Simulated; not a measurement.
# Ca2Ti2Si2O10, a composed functional: a self-consistent calculation at fixed positions

Program: an electronic-structure code (development build), plane waves with its own PAW datasets. The cell matches entry 9000923 of the Crystallography Open Database, at 1.021 times its volume per atom.

## Input

Lengths are in Å, energies in eV and positions fractional. Keys for the starting density, mixing and convergence are left out.

```yaml
crystal:
  lattice:
    - [-7.10005, 0.0, 0.0]
    - [-1.33401379, -4.37131447, 3.01037085]
    - [-1.33401379, 4.37131447, 3.01037085]
  atoms:
    - { symbol: Ca, position: [0.75, 0.8328, 0.1672] }
    - { symbol: Ca, position: [0.25, 0.1672, 0.8328] }
    - { symbol: Ti, position: [0.5, 0.5, 0.5] }
    - { symbol: Ti, position: [0.0, 0.5, 0.5] }
    - { symbol: Si, position: [0.25, 0.8169, 0.1831] }
    - { symbol: Si, position: [0.75, 0.1831, 0.8169] }
    - { symbol: O, position: [0.25, 0.4286, 0.5714] }
    - { symbol: O, position: [0.75, 0.5714, 0.4286] }
    - { symbol: O, position: [0.0902, 0.1191, 0.2519] }
    - { symbol: O, position: [0.4098, 0.7481, 0.8809] }
    - { symbol: O, position: [0.9098, 0.8809, 0.7481] }
    - { symbol: O, position: [0.5902, 0.2519, 0.1191] }
    - { symbol: O, position: [0.6182, 0.1867, 0.6081] }
    - { symbol: O, position: [0.8818, 0.3919, 0.8133] }
    - { symbol: O, position: [0.3818, 0.8133, 0.3919] }
    - { symbol: O, position: [0.1182, 0.6081, 0.1867] }
kpoints:
  mp_grid: { grid: [3, 4, 4], shift: [0.5, 0.5, 0.5] }
magnetization:
  spin_polarized: false
scf:
  occupations: { method: fermi_dirac, width: 0.0269 }
  lower_state_search: "off"
hamiltonian:
  pseudopotentials: { kind: paw }
  xc: { exchange: { rpw86: 0.63, rpbe: 0.37 }, correlation: pbe }
basis:
  ecutwfc: 420
```

## Result

- Free energy: -15719.8695 eV per cell, -982.4918 eV per atom (its zero depends on the PAW datasets)
- Energy extrapolated to zero smearing: -15719.8695 eV per cell
- Valence electrons: 112
- k-points at the start of the run: 16
- Spin: not polarised

Electrons near each atom are the smooth valence density's integral over a sphere (radii in Å: Ca 1.40, Ti 1.40, Si 1.40, O 0.95). The spheres may overlap, only waves up to 11 Å⁻¹ are summed, and the values aren't ionic charges.

| Atom | Electrons |
|---|---|
| Ca 1 | 8.52 |
| Ca 2 | 8.52 |
| Ti 3 | 11.90 |
| Ti 4 | 11.90 |
| Si 5 | 7.00 |
| Si 6 | 7.00 |
| O 7 | 5.78 |
| O 8 | 5.78 |
| O 9 | 5.85 |
| O 10 | 5.85 |
| O 11 | 5.85 |
| O 12 | 5.85 |
| O 13 | 5.86 |
| O 14 | 5.86 |
| O 15 | 5.86 |
| O 16 | 5.86 |

Long-wave Fourier components of the smooth valence density, as its integral over the cell times exp(-iG·r), in electrons:

| h k l | d, Å | Re | Im |
|---|---|---|---|
| 0 0 1 | 4.959 | -15.8 | 0.00 |
| 0 1 0 | 4.959 | -15.8 | 0.00 |
| 1 0 1 | 4.785 | 3.07 | 0.00 |
| 1 1 0 | 4.785 | -3.07 | 0.00 |
| 0 1 -1 | 4.371 | 10.3 | 0.00 |
| 1 1 -1 | 3.626 | 0.44 | 0.00 |
| 1 -1 1 | 3.626 | -0.44 | 0.00 |
| 1 -1 0 | 3.427 | -1.49 | 0.00 |
| 1 0 -1 | 3.427 | 1.49 | 0.00 |
| 2 0 1 | 3.259 | -28.1 | 0.00 |
| 2 1 0 | 3.259 | -28.1 | 0.00 |
| 2 0 0 | 3.246 | 0.87 | 0.00 |
| 0 1 1 | 3.010 | 29.0 | 0.00 |
| 2 1 1 | 2.859 | -7.02 | 0.00 |

This state isn't known to be the ground state.
